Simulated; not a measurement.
# NbP, ωPBEh: a self-consistent calculation at fixed positions

Program: an electronic-structure code (development build), plane waves with its own PAW datasets. The cell is a known structure type with other elements put in, then strained and with its atoms displaced. It was generated, and needn't be a real material.

## Input

Lengths are in Å, energies in eV and positions fractional. Keys for the starting density, mixing and convergence are left out.

```yaml
crystal:
  lattice:
    - [0.011309, 2.447337, 2.410863]
    - [2.436285, 0.01025, 2.411922]
    - [2.447915, 2.460026, -0.00138]
  atoms:
    - { symbol: Nb, position: [0.495837, 0.491713, 0.503076] }
    - { symbol: P, position: [0.008862, 0.991566, 0.993576] }
kpoints:
  mp_grid: { grid: [4, 4, 4], shift: [0, 0, 0] }
magnetization:
  spin_polarized: false
scf:
  occupations: { method: gaussian, width: 0.0178 }
hamiltonian:
  pseudopotentials: { kind: paw }
  xc: wpbeh
basis:
  ecutwfc: 420
```

## Result

The hybrid ran on the mesh above. Its free energy and density were then corrected to a 6×6×6 mesh, by adding the change that a PBE run showed between the two meshes.

- Free energy: -5310.7211 eV per cell, -2655.3606 eV per atom (its zero depends on the PAW datasets)
- Valence electrons: 18
- k-points at the start of the run: 36
- Spin: not polarised

Electrons near each atom are the smooth valence density's integral over a sphere (radii in Å: Nb 1.40, P 1.39). The spheres may overlap, only waves up to 11 Å⁻¹ are summed, and the values aren't ionic charges.

| Atom | Electrons |
|---|---|
| Nb 1 | 11.76 |
| P 2 | 5.43 |

Long-wave Fourier components of the smooth valence density, as its integral over the cell times exp(-iG·r), in electrons:

| h k l | d, Å | Re | Im |
|---|---|---|---|
| 0 0 1 | 2.818 | -4.71 | 0.20 |
| 1 1 1 | 2.816 | -4.69 | -0.31 |
| 0 1 0 | 2.801 | -4.68 | -0.24 |
| 1 0 0 | 2.799 | -4.68 | -0.26 |
| 1 0 1 | 2.449 | 6.22 | 0.02 |
| 0 1 1 | 2.436 | 6.15 | 0.26 |
| 1 1 0 | 2.412 | 6.00 | 0.39 |
| 1 1 2 | 1.735 | 2.69 | 0.11 |
| 0 1 -1 | 1.719 | 2.59 | 0.18 |
| 1 -1 0 | 1.719 | 2.62 | -0.07 |
| 2 1 1 | 1.718 | 2.58 | 0.21 |
| 1 0 -1 | 1.714 | 2.57 | 0.11 |
| 1 2 1 | 1.714 | 2.55 | 0.28 |
| 1 0 2 | 1.478 | -1.94 | 0.03 |

This state isn't known to be the ground state.
